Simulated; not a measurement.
# Hg3V, a composed functional: a self-consistent calculation at fixed positions

Program: an electronic-structure code (development build), plane waves with its own PAW datasets. The cell is a known structure type with other elements put in, at an estimated volume. It was generated, and needn't be a real material.

## Input

Lengths are in Å, energies in eV and positions fractional. Keys for the starting density, mixing and convergence are left out.

```yaml
crystal:
  lattice:
    - [4.25445375, 0.0, 0.0]
    - [0.0, 4.25445375, 0.0]
    - [0.0, 0.0, 4.25445375]
  atoms:
    - { symbol: Hg, position: [0.0, 0.5, 0.5] }
    - { symbol: Hg, position: [0.5, 0.0, 0.5] }
    - { symbol: Hg, position: [0.5, 0.5, 0.0] }
    - { symbol: V, position: [0.0, 0.0, 0.0] }
kpoints:
  mp_grid: { grid: [4, 4, 4], shift: [0.0, 0.0, 0.0] }
magnetization:
  spin_polarized: false
scf:
  occupations: { method: fermi_dirac }
  lower_state_search: "off"
hamiltonian:
  pseudopotentials: { kind: paw }
  xc:
    exchange: { pbe: { weight: 1.0, kappa: 1.174, mu: 0.2732 } }
    correlation: pbesol
basis:
  ecutwfc: 420
```

## Result

- Free energy: -44721.4694 eV per cell, -11180.3673 eV per atom (its zero depends on the PAW datasets)
- Energy extrapolated to zero smearing: -44721.4253 eV per cell
- Valence electrons: 73
- k-points at the start of the run: 10
- Spin: not polarised

Electrons near each atom are the smooth valence density's integral over a sphere (radii in Å: Hg 1.40, V 1.40). The spheres may overlap, only waves up to 11 Å⁻¹ are summed, and the values aren't ionic charges.

| Atom | Electrons |
|---|---|
| Hg 1 | 18.71 |
| Hg 2 | 18.71 |
| Hg 3 | 18.71 |
| V 4 | 11.81 |

Long-wave Fourier components of the smooth valence density, as its integral over the cell times exp(-iG·r), in electrons:

| h k l | d, Å | Re | Im |
|---|---|---|---|
| 0 0 1 | 4.255 | -5.40 | 0.00 |
| 0 1 0 | 4.255 | -5.40 | 0.00 |
| 1 0 0 | 4.255 | -5.40 | 0.00 |
| 0 1 1 | 3.008 | -4.25 | 0.00 |
| 0 1 -1 | 3.008 | -4.25 | 0.00 |
| 1 0 1 | 3.008 | -4.25 | 0.00 |
| 1 0 -1 | 3.008 | -4.25 | 0.00 |
| 1 1 0 | 3.008 | -4.25 | 0.00 |
| 1 -1 0 | 3.008 | -4.25 | 0.00 |
| 1 1 1 | 2.456 | 37.8 | 0.00 |
| 1 1 -1 | 2.456 | 37.8 | 0.00 |
| 1 -1 1 | 2.456 | 37.8 | 0.00 |
| 1 -1 -1 | 2.456 | 37.8 | 0.00 |
| 0 0 2 | 2.127 | 31.6 | 0.00 |

This state isn't known to be the ground state.
